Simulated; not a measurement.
# Ti4O11Ca4, PBE +U: a self-consistent calculation at fixed positions

Program: an electronic-structure code (development build), plane waves with its own PAW datasets. The cell is a crystal's, with a point defect. It was generated, and needn't be a real material.

## Input

Lengths are in Å, energies in eV and positions fractional. Keys for the starting density, mixing and convergence are left out.

```yaml
crystal:
  lattice:
    - [3.89140678, 3.89140678, 0.0]
    - [-3.89140678, 3.89140678, 0.0]
    - [0.0, 0.0, 7.78281357]
  atoms:
    - { symbol: Ti, position: [0.0, 0.0, 0.0] }
    - { symbol: Ti, position: [0.0, 0.0, 0.5] }
    - { symbol: Ti, position: [0.5, 0.5, 0.0], spin: 1.0 }
    - { symbol: Ti, position: [0.5, 0.5, 0.5] }
    - { symbol: O, position: [0.25, 0.75, 0.0] }
    - { symbol: O, position: [0.25, 0.75, 0.5] }
    - { symbol: O, position: [0.75, 0.25, 0.0] }
    - { symbol: O, position: [0.75, 0.25, 0.5] }
    - { symbol: O, position: [0.25, 0.25, 0.0] }
    - { symbol: O, position: [0.25, 0.25, 0.5] }
    - { symbol: O, position: [0.75, 0.75, 0.0] }
    - { symbol: O, position: [0.75, 0.75, 0.5] }
    - { symbol: O, position: [0.0, 0.0, 0.25] }
    - { symbol: O, position: [0.0, 0.0, 0.75] }
    - { symbol: O, position: [0.5, 0.5, 0.25] }
    - { symbol: Ca, position: [0.5, 0.0, 0.25] }
    - { symbol: Ca, position: [0.5, 0.0, 0.75] }
    - { symbol: Ca, position: [0.0, 0.5, 0.25] }
    - { symbol: Ca, position: [0.0, 0.5, 0.75] }
kpoints:
  mp_grid: { grid: [3, 3, 3], shift: [0.0, 0.0, 0.0] }
magnetization:
  spin_polarized: true
scf:
  occupations: { method: fermi_dirac }
hamiltonian:
  pseudopotentials: { kind: paw }
  xc: pbe
  hubbard:
    projectors: all-electron-ortho-atomic
    sites: [{ species: Ti, l: d, u_eff: 3.93 }]
basis:
  ecutwfc: 420
total_charge: 1
```

## Result

- Free energy: -23533.9321 eV per cell, -1238.6280 eV per atom (its zero depends on the PAW datasets)
- Energy extrapolated to zero smearing: -23533.9262 eV per cell
- Valence electrons: 153
- k-points at the start of the run: 6
- Spin: collinear
- Total spin moment of the cell: about 1.0 μB

Electrons near each atom are the smooth valence density's integral over a sphere (radii in Å: Ti 1.40, O 0.95, Ca 1.40). The spheres may overlap, only waves up to 11 Å⁻¹ are summed, and the values aren't ionic charges. The spin moments are the program's own, from other spheres that don't overlap.

| Atom | Electrons | Spin moment, μB |
|---|---|---|
| Ti 1 | 11.97 | 0.01 |
| Ti 2 | 11.97 | 0.01 |
| Ti 3 | 11.70 | 0.14 |
| Ti 4 | 11.70 | 0.14 |
| O 5 | 5.73 | 0.00 |
| O 6 | 5.73 | 0.00 |
| O 7 | 5.73 | 0.00 |
| O 8 | 5.73 | 0.00 |
| O 9 | 5.73 | 0.00 |
| O 10 | 5.73 | 0.00 |
| O 11 | 5.73 | 0.00 |
| O 12 | 5.73 | 0.00 |
| O 13 | 5.73 | 0.01 |
| O 14 | 5.74 | 0.00 |
| O 15 | 5.71 | 0.00 |
| Ca 16 | 8.31 | 0.00 |
| Ca 17 | 8.33 | 0.02 |
| Ca 18 | 8.31 | 0.00 |
| Ca 19 | 8.33 | 0.02 |

Long-wave Fourier components of the smooth valence density, as its integral over the cell times exp(-iG·r), in electrons:

| h k l | d, Å | Re | Im |
|---|---|---|---|
| 0 0 1 | 7.783 | 0.00 | -5.85 |
| 0 1 0 | 5.503 | 5.64 | 0.00 |
| 1 0 0 | 5.503 | 5.64 | 0.00 |
| 0 1 1 | 4.493 | 0.00 | 5.43 |
| 0 1 -1 | 4.493 | 0.00 | -5.43 |
| 1 0 1 | 4.493 | 0.00 | 5.43 |
| 1 0 -1 | 4.493 | 0.00 | -5.43 |
| 0 0 2 | 3.891 | 32.6 | 0.00 |
| 1 1 0 | 3.891 | 22.2 | 0.00 |
| 1 -1 0 | 3.891 | 22.2 | 0.00 |
| 1 1 1 | 3.481 | 0.00 | -4.92 |
| 1 1 -1 | 3.481 | 0.00 | 4.92 |
| 1 -1 1 | 3.481 | 0.00 | -4.92 |
| 1 -1 -1 | 3.481 | 0.00 | 4.92 |

This state isn't known to be the ground state.
